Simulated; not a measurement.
# ReBr6K2, PBE with spin-orbit coupling: a self-consistent calculation at fixed positions

Program: an electronic-structure code (development build), plane waves with its own PAW datasets. The cell matches entry 4124686 of the Crystallography Open Database, at 1.016 times its volume per atom.

## Input

Lengths are in Å, energies in eV and positions fractional. Keys for the starting density, mixing and convergence are left out.

```yaml
crystal:
  lattice:
    - [0.0, 5.250089, 5.250089]
    - [5.250089, 0.0, 5.250089]
    - [5.250089, 5.250089, 0.0]
  atoms:
    - { symbol: Re, position: [0.0, 0.0, 0.0] }
    - { symbol: Br, position: [0.761, 0.239, 0.239] }
    - { symbol: Br, position: [0.239, 0.761, 0.239] }
    - { symbol: Br, position: [0.239, 0.761, 0.761] }
    - { symbol: Br, position: [0.761, 0.239, 0.761] }
    - { symbol: Br, position: [0.239, 0.239, 0.761] }
    - { symbol: Br, position: [0.761, 0.761, 0.239] }
    - { symbol: K, position: [0.25, 0.25, 0.25] }
    - { symbol: K, position: [0.75, 0.75, 0.75] }
kpoints:
  mp_grid: { grid: [3, 3, 3], shift: [0.0, 0.0, 0.0] }
magnetization:
  noncollinear: true
  spin_orbit: true
scf:
  occupations: { method: fermi_dirac, width: 0.0406 }
hamiltonian:
  pseudopotentials: { kind: paw_fr }
  xc: pbe
basis:
  ecutwfc: 420
```

## Result

- Free energy: -30680.2239 eV per cell, -3408.9138 eV per atom (its zero depends on the PAW datasets)
- Energy extrapolated to zero smearing: -30680.2034 eV per cell
- Valence electrons: 75
- k-points at the start of the run: 4
- Spin: spinor wavefunctions, with every site's spin moment under 0.01 μB

Electrons near each atom are the smooth valence density's integral over a sphere (radii in Å: Re 1.40, Br 1.40, K 1.40). The spheres may overlap, only waves up to 11 Å⁻¹ are summed, and the values aren't ionic charges.

| Atom | Electrons |
|---|---|
| Re 1 | 13.51 |
| Br 2 | 6.11 |
| Br 3 | 6.11 |
| Br 4 | 6.11 |
| Br 5 | 6.11 |
| Br 6 | 6.11 |
| Br 7 | 6.11 |
| K 8 | 7.78 |
| K 9 | 7.78 |

Long-wave Fourier components of the smooth valence density, as its integral over the cell times exp(-iG·r), in electrons:

| h k l | d, Å | Re | Im |
|---|---|---|---|
| 0 0 1 | 6.062 | 15.0 | 0.00 |
| 0 1 0 | 6.062 | 15.0 | 0.00 |
| 1 0 0 | 6.062 | 15.0 | 0.00 |
| 1 1 1 | 6.062 | 15.0 | 0.00 |
| 0 1 1 | 5.250 | 8.50 | 0.00 |
| 1 0 1 | 5.250 | 8.50 | 0.00 |
| 1 1 0 | 5.250 | 8.50 | 0.00 |
| 0 1 -1 | 3.712 | 13.8 | 0.00 |
| 1 0 -1 | 3.712 | 13.8 | 0.00 |
| 1 1 2 | 3.712 | 13.8 | 0.00 |
| 1 -1 0 | 3.712 | 13.8 | 0.00 |
| 1 2 1 | 3.712 | 13.8 | 0.00 |
| 2 1 1 | 3.712 | 13.8 | 0.00 |
| 0 1 2 | 3.166 | 8.16 | 0.00 |

A later search on this cell and these settings reached a state 49 meV per atom lower, so the state above isn't the ground state.
